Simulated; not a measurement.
# Zr4B8, r2SCAN: a self-consistent calculation at fixed positions

Program: an electronic-structure code (development build), plane waves with its own PAW datasets. The cell is a known structure type with other elements put in, at an estimated volume. It was generated, and needn't be a real material.

## Input

Lengths are in Å, energies in eV and positions fractional. Keys for the starting density, mixing and convergence are left out.

```yaml
crystal:
  lattice:
    - [4.970414, 0.0, 0.0]
    - [0.0, 5.030793, 0.0]
    - [-0.822925, 0.0, 5.064064]
  atoms:
    - { symbol: Zr, position: [0.2758, 0.0411, 0.2082] }
    - { symbol: Zr, position: [0.7242, 0.5411, 0.2918] }
    - { symbol: Zr, position: [0.7242, 0.9589, 0.7918] }
    - { symbol: Zr, position: [0.2758, 0.4589, 0.7082] }
    - { symbol: B, position: [0.0703, 0.3359, 0.3406] }
    - { symbol: B, position: [0.9297, 0.8359, 0.1594] }
    - { symbol: B, position: [0.9297, 0.6641, 0.6594] }
    - { symbol: B, position: [0.0703, 0.1641, 0.8406] }
    - { symbol: B, position: [0.4423, 0.7549, 0.4789] }
    - { symbol: B, position: [0.5577, 0.2549, 0.0211] }
    - { symbol: B, position: [0.5577, 0.2451, 0.5211] }
    - { symbol: B, position: [0.4423, 0.7451, 0.9789] }
kpoints:
  mp_grid: { grid: [4, 4, 4], shift: [0.0, 0.5, 0.0] }
magnetization:
  spin_polarized: false
scf:
  occupations: { method: gaussian, width: 0.1199 }
  lower_state_search: "off"
hamiltonian:
  pseudopotentials: { kind: paw }
  xc: r2scan
basis:
  ecutwfc: 500
```

## Result

- Free energy: -18004.9399 eV per cell, -1500.4117 eV per atom (its zero depends on the PAW datasets)
- Energy extrapolated to zero smearing: -18004.9170 eV per cell
- Valence electrons: 72
- k-points at the start of the run: 20
- Spin: not polarised

Electrons near each atom are the smooth valence density's integral over a sphere (radii in Å: Zr 1.40, B 1.15). The spheres may overlap, only waves up to 11 Å⁻¹ are summed, and the values aren't ionic charges.

| Atom | Electrons |
|---|---|
| Zr 1 | 11.52 |
| Zr 2 | 11.52 |
| Zr 3 | 11.52 |
| Zr 4 | 11.52 |
| B 5 | 3.17 |
| B 6 | 3.17 |
| B 7 | 3.17 |
| B 8 | 3.17 |
| B 9 | 3.12 |
| B 10 | 3.12 |
| B 11 | 3.12 |
| B 12 | 3.12 |

Long-wave Fourier components of the smooth valence density, as its integral over the cell times exp(-iG·r), in electrons:

| h k l | d, Å | Re | Im |
|---|---|---|---|
| 1 0 0 | 4.906 | -6.13 | 0.00 |
| 0 1 1 | 3.569 | 9.09 | 0.00 |
| 0 1 -1 | 3.569 | 9.09 | 0.00 |
| 1 1 0 | 3.512 | -7.29 | 0.00 |
| 1 -1 0 | 3.512 | 7.29 | 0.00 |
| 1 1 -1 | 3.055 | 22.4 | 0.00 |
| 1 -1 -1 | 3.055 | 22.4 | 0.00 |
| 1 1 1 | 2.742 | -18.6 | 0.00 |
| 1 -1 1 | 2.742 | -18.6 | 0.00 |
| 0 0 2 | 2.532 | -14.4 | 0.00 |
| 0 2 0 | 2.515 | 10.7 | 0.00 |
| 2 0 0 | 2.453 | -12.2 | 0.00 |
| 1 0 -2 | 2.413 | 5.11 | 0.00 |
| 0 1 2 | 2.262 | -0.55 | 0.00 |

This state isn't known to be the ground state.
